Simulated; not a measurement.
# Mn2O2, r2SCAN: a self-consistent calculation at fixed positions

Program: an electronic-structure code (development build), plane waves with its own PAW datasets. The cell is a known structure type with other elements put in, at an estimated volume. It was generated, and needn't be a real material.

## Input

Lengths are in Å, energies in eV and positions fractional. Keys for the starting density, mixing and convergence are left out.

```yaml
crystal:
  lattice:
    - [4.52291888, 2.26145944, 2.26145944]
    - [2.26145944, 4.52291888, 2.26145944]
    - [2.26145944, 2.26145944, 4.52291888]
  atoms:
    - { symbol: Mn, position: [0.0, 0.0, 0.0], spin: 5.0 }
    - { symbol: Mn, position: [0.5, 0.5, 0.5], spin: -5.0 }
    - { symbol: O, position: [0.25, 0.25, 0.25] }
    - { symbol: O, position: [0.75, 0.75, 0.75] }
kpoints:
  mp_grid: { grid: [7, 7, 7], shift: [0.0, 0.0, 0.0] }
magnetization:
  spin_polarized: true
scf:
  occupations: { method: fermi_dirac, width: 0.0197 }
hamiltonian:
  pseudopotentials: { kind: paw }
  xc: r2scan
basis:
  ecutwfc: 500
```

## Result

- Free energy: -8947.3411 eV per cell, -2236.8353 eV per atom (its zero depends on the PAW datasets)
- Energy extrapolated to zero smearing: -8947.3411 eV per cell
- Valence electrons: 42
- k-points at the start of the run: 44
- Spin: collinear
- Total spin moment of the cell: about 0.0 μB

Electrons near each atom are the smooth valence density's integral over a sphere (radii in Å: Mn 1.40, O 0.95). The spheres may overlap, only waves up to 11 Å⁻¹ are summed, and the values aren't ionic charges. The spin moments are the program's own, from other spheres that don't overlap.

| Atom | Electrons | Spin moment, μB |
|---|---|---|
| Mn 1 | 14.03 | 4.25 |
| Mn 2 | 14.03 | -4.25 |
| O 3 | 5.68 | 0.00 |
| O 4 | 5.68 | 0.00 |

Long-wave Fourier components of the smooth valence density, as its integral over the cell times exp(-iG·r), in electrons:

| h k l | d, Å | Re | Im |
|---|---|---|---|
| 0 1 1 | 2.611 | 10.8 | 0.00 |
| 1 0 1 | 2.611 | 10.8 | 0.00 |
| 1 1 0 | 2.611 | 10.8 | 0.00 |
| 2 2 2 | 2.611 | 10.8 | 0.00 |
| 1 1 2 | 2.261 | 24.1 | 0.00 |
| 1 2 1 | 2.261 | 24.1 | 0.00 |
| 2 1 1 | 2.261 | 24.1 | 0.00 |
| 3 2 3 | 1.599 | 15.8 | 0.00 |
| 3 3 2 | 1.599 | 15.8 | 0.00 |
| 0 1 -1 | 1.599 | 15.8 | 0.00 |
| 1 0 -1 | 1.599 | 15.8 | 0.00 |
| 1 -1 0 | 1.599 | 15.8 | 0.00 |
| 2 3 3 | 1.599 | 15.8 | 0.00 |
| 2 1 3 | 1.364 | 6.33 | 0.00 |

This state isn't known to be the ground state.
